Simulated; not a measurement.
# Ge4Fe4, PBE: a self-consistent calculation at fixed positions

Program: an electronic-structure code (development build), plane waves with its own PAW datasets. The cell is a known structure type with other elements put in, then strained and with its atoms displaced. It was generated, and needn't be a real material.

## Input

Lengths are in Å, energies in eV and positions fractional. Keys for the starting density, mixing and convergence are left out.

```yaml
crystal:
  lattice:
    - [5.451441, 0.018592, -0.015683]
    - [0.01193, 3.463699, 0.019022]
    - [-0.017447, 0.03298, 5.980977]
  atoms:
    - { symbol: Ge, position: [0.282853, 0.309187, 0.942992] }
    - { symbol: Ge, position: [0.219108, 0.798731, 0.408979] }
    - { symbol: Ge, position: [0.772196, 0.221209, 0.595285] }
    - { symbol: Ge, position: [0.745792, 0.769225, 0.053146] }
    - { symbol: Fe, position: [0.972638, 0.230877, 0.24823] }
    - { symbol: Fe, position: [0.518765, 0.749534, 0.722119] }
    - { symbol: Fe, position: [0.501326, 0.242343, 0.314532] }
    - { symbol: Fe, position: [0.025941, 0.762159, 0.80963] }
kpoints:
  mp_grid: { grid: [4, 5, 3], shift: [0.5, 0.5, 0.5] }
magnetization:
  spin_polarized: false
scf:
  occupations: { method: fermi_dirac }
  lower_state_search: "off"
hamiltonian:
  pseudopotentials: { kind: paw }
  xc: pbe
basis:
  ecutwfc: 420
```

## Result

- Free energy: -35099.9628 eV per cell, -4387.4954 eV per atom (its zero depends on the PAW datasets)
- Energy extrapolated to zero smearing: -35099.7520 eV per cell
- Valence electrons: 120
- k-points at the start of the run: 30
- Spin: not polarised

Electrons near each atom are the smooth valence density's integral over a sphere (radii in Å: Ge 1.40, Fe 1.40). The spheres may overlap, only waves up to 11 Å⁻¹ are summed, and the values aren't ionic charges.

| Atom | Electrons |
|---|---|
| Ge 1 | 13.20 |
| Ge 2 | 13.32 |
| Ge 3 | 13.40 |
| Ge 4 | 13.40 |
| Fe 5 | 16.12 |
| Fe 6 | 16.04 |
| Fe 7 | 15.99 |
| Fe 8 | 16.18 |

Long-wave Fourier components of the smooth valence density, as its integral over the cell times exp(-iG·r), in electrons:

| h k l | d, Å | Re | Im |
|---|---|---|---|
| 0 0 1 | 5.981 | -0.13 | 0.52 |
| 1 0 0 | 5.451 | 0.94 | 2.31 |
| 1 0 -1 | 4.041 | 8.75 | 1.99 |
| 1 0 1 | 4.017 | 5.05 | -3.36 |
| 0 1 0 | 3.463 | 5.52 | 0.40 |
| 0 1 1 | 3.012 | -33.3 | 4.02 |
| 0 0 2 | 2.990 | -16.1 | 12.2 |
| 0 1 -1 | 2.983 | 21.2 | 10.8 |
| 1 1 0 | 2.933 | 5.71 | 5.68 |
| 1 -1 0 | 2.914 | 0.61 | 1.36 |
| 2 0 0 | 2.726 | 6.98 | -0.29 |
| 1 1 1 | 2.639 | -30.7 | 6.20 |
| 1 -1 -1 | 2.633 | 33.5 | 1.31 |
| 1 0 -2 | 2.628 | -30.2 | -3.94 |

This state isn't known to be the ground state.
